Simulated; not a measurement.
# Li2AgAl, a composed functional: a self-consistent calculation at fixed positions

Program: an electronic-structure code (development build), plane waves with its own PAW datasets. The cell is a known structure type with other elements put in, then strained and with its atoms displaced. It was generated, and needn't be a real material.

## Input

Lengths are in Å, energies in eV and positions fractional. Keys for the starting density, mixing and convergence are left out.

```yaml
crystal:
  lattice:
    - [-0.014734, 3.223033, 3.262926]
    - [3.182572, 0.02567, 3.222523]
    - [3.120339, 3.120397, 0.087903]
  atoms:
    - { symbol: Li, position: [0.224794, 0.267021, 0.32687] }
    - { symbol: Ag, position: [0.827585, 0.707434, 0.777472] }
    - { symbol: Al, position: [0.977012, 0.94555, 0.084327] }
    - { symbol: Li, position: [0.506668, 0.509017, 0.450291] }
kpoints:
  mp_grid: { grid: [5, 5, 5], shift: [0.0, 0.5, 0.0] }
magnetization:
  spin_polarized: false
scf:
  occupations: { method: cold, width: 0.0233 }
  lower_state_search: "off"
hamiltonian:
  pseudopotentials: { kind: paw }
  xc: { exchange: b88, correlation: pbe }
basis:
  ecutwfc: 420
```

## Result

- Free energy: -8559.2875 eV per cell, -2139.8219 eV per atom (its zero depends on the PAW datasets)
- Energy extrapolated to zero smearing: -8559.2875 eV per cell
- Valence electrons: 28
- k-points at the start of the run: 63
- Spin: not polarised

Electrons near each atom are the smooth valence density's integral over a sphere (radii in Å: Li 1.40, Ag 1.40, Al 1.40). The spheres may overlap, only waves up to 11 Å⁻¹ are summed, and the values aren't ionic charges.

| Atom | Electrons |
|---|---|
| Li 1 | 2.82 |
| Ag 2 | 18.21 |
| Al 3 | 2.07 |
| Li 4 | 2.90 |

Long-wave Fourier components of the smooth valence density, as the integral over the cell of the density times exp(-iG·r), in electrons:

| h k l | d, Å | Re | Im |
|---|---|---|---|
| 1 0 0 | 3.723 | 6.01 | 10.9 |
| 1 1 1 | 3.699 | -5.69 | -11.9 |
| 0 1 0 | 3.661 | -5.19 | 12.2 |
| 0 0 1 | 3.565 | 0.28 | 11.0 |
| 1 1 0 | 3.196 | -12.3 | 2.91 |
| 0 1 1 | 3.158 | -12.1 | 0.19 |
| 1 0 1 | 3.156 | -9.73 | 8.91 |
| 2 1 1 | 2.293 | 9.33 | -7.71 |
| 1 2 1 | 2.264 | 12.5 | -1.76 |
| 1 -1 0 | 2.261 | 10.1 | -6.19 |
| 1 0 -1 | 2.229 | 11.7 | -2.55 |
| 1 1 2 | 2.205 | 10.1 | -5.43 |
| 0 1 -1 | 2.202 | 11.3 | 3.93 |
| 2 2 1 | 1.949 | 2.48 | 4.96 |

This state isn't known to be the ground state.
